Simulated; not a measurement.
# K2NaF5Mo, PBE: a self-consistent calculation at fixed positions

Program: an electronic-structure code (development build), plane waves with its own PAW datasets. The cell is a crystal's, with a point defect. It was generated, and needn't be a real material.

## Input

Lengths are in Å, energies in eV and positions fractional. Keys for the starting density, mixing and convergence are left out.

```yaml
crystal:
  lattice:
    - [-0.01068, 4.369796, 4.37336]
    - [4.305351, 0.021979, 4.340701]
    - [4.289067, 4.320853, 0.038262]
  atoms:
    - { symbol: K, position: [0.254619, 0.24028, 0.236574] }
    - { symbol: K, position: [0.774355, 0.736678, 0.748909] }
    - { symbol: Na, position: [0.489618, 0.495337, 0.510569] }
    - { symbol: F, position: [0.255589, 0.738477, 0.222558] }
    - { symbol: F, position: [0.263135, 0.797194, 0.723122] }
    - { symbol: F, position: [0.77067, 0.250933, 0.750293] }
    - { symbol: F, position: [0.245276, 0.221264, 0.758881] }
    - { symbol: F, position: [0.764175, 0.754002, 0.249923] }
    - { symbol: Mo, position: [0.99032, 0.020911, 0.013744] }
kpoints:
  mp_grid: { grid: [4, 4, 4], shift: [0.0, 0.0, 0.0] }
magnetization:
  spin_polarized: false
scf:
  occupations: { method: gaussian, width: 0.0826 }
  lower_state_search: "off"
hamiltonian:
  pseudopotentials: { kind: paw }
  xc: pbe
basis:
  ecutwfc: 420
```

## Result

- Free energy: -13564.6479 eV per cell, -1507.1831 eV per atom (its zero depends on the PAW datasets)
- Energy extrapolated to zero smearing: -13564.5992 eV per cell
- Valence electrons: 76
- k-points at the start of the run: 36
- Spin: not polarised

Electrons near each atom are the smooth valence density's integral over a sphere (radii in Å: K 1.40, Na 1.40, F 0.96, Mo 1.40). The spheres may overlap, only waves up to 11 Å⁻¹ are summed, and the values aren't ionic charges.

| Atom | Electrons |
|---|---|
| K 1 | 7.81 |
| K 2 | 7.81 |
| Na 3 | 8.41 |
| F 4 | 6.70 |
| F 5 | 6.68 |
| F 6 | 6.69 |
| F 7 | 6.72 |
| F 8 | 6.68 |
| Mo 9 | 12.54 |

Long-wave Fourier components of the smooth valence density, as its integral over the cell times exp(-iG·r), in electrons:

| h k l | d, Å | Re | Im |
|---|---|---|---|
| 1 0 0 | 5.029 | 4.84 | -6.44 |
| 1 1 1 | 5.013 | 7.04 | 4.53 |
| 0 1 0 | 4.979 | 5.52 | 4.63 |
| 0 0 1 | 4.954 | 3.96 | 6.03 |
| 1 1 0 | 4.338 | 10.7 | -3.43 |
| 1 0 1 | 4.334 | 11.2 | 0.09 |
| 0 1 1 | 4.303 | 22.9 | -1.18 |
| 2 1 1 | 3.091 | 8.29 | -1.87 |
| 1 -1 0 | 3.063 | 19.0 | -0.95 |
| 1 2 1 | 3.057 | 19.4 | 1.58 |
| 1 0 -1 | 3.053 | 19.0 | 0.32 |
| 1 1 2 | 3.044 | 19.0 | -2.61 |
| 0 1 -1 | 3.041 | 7.67 | -2.57 |
| 2 0 1 | 2.628 | -1.87 | -5.00 |

This state isn't known to be the ground state.
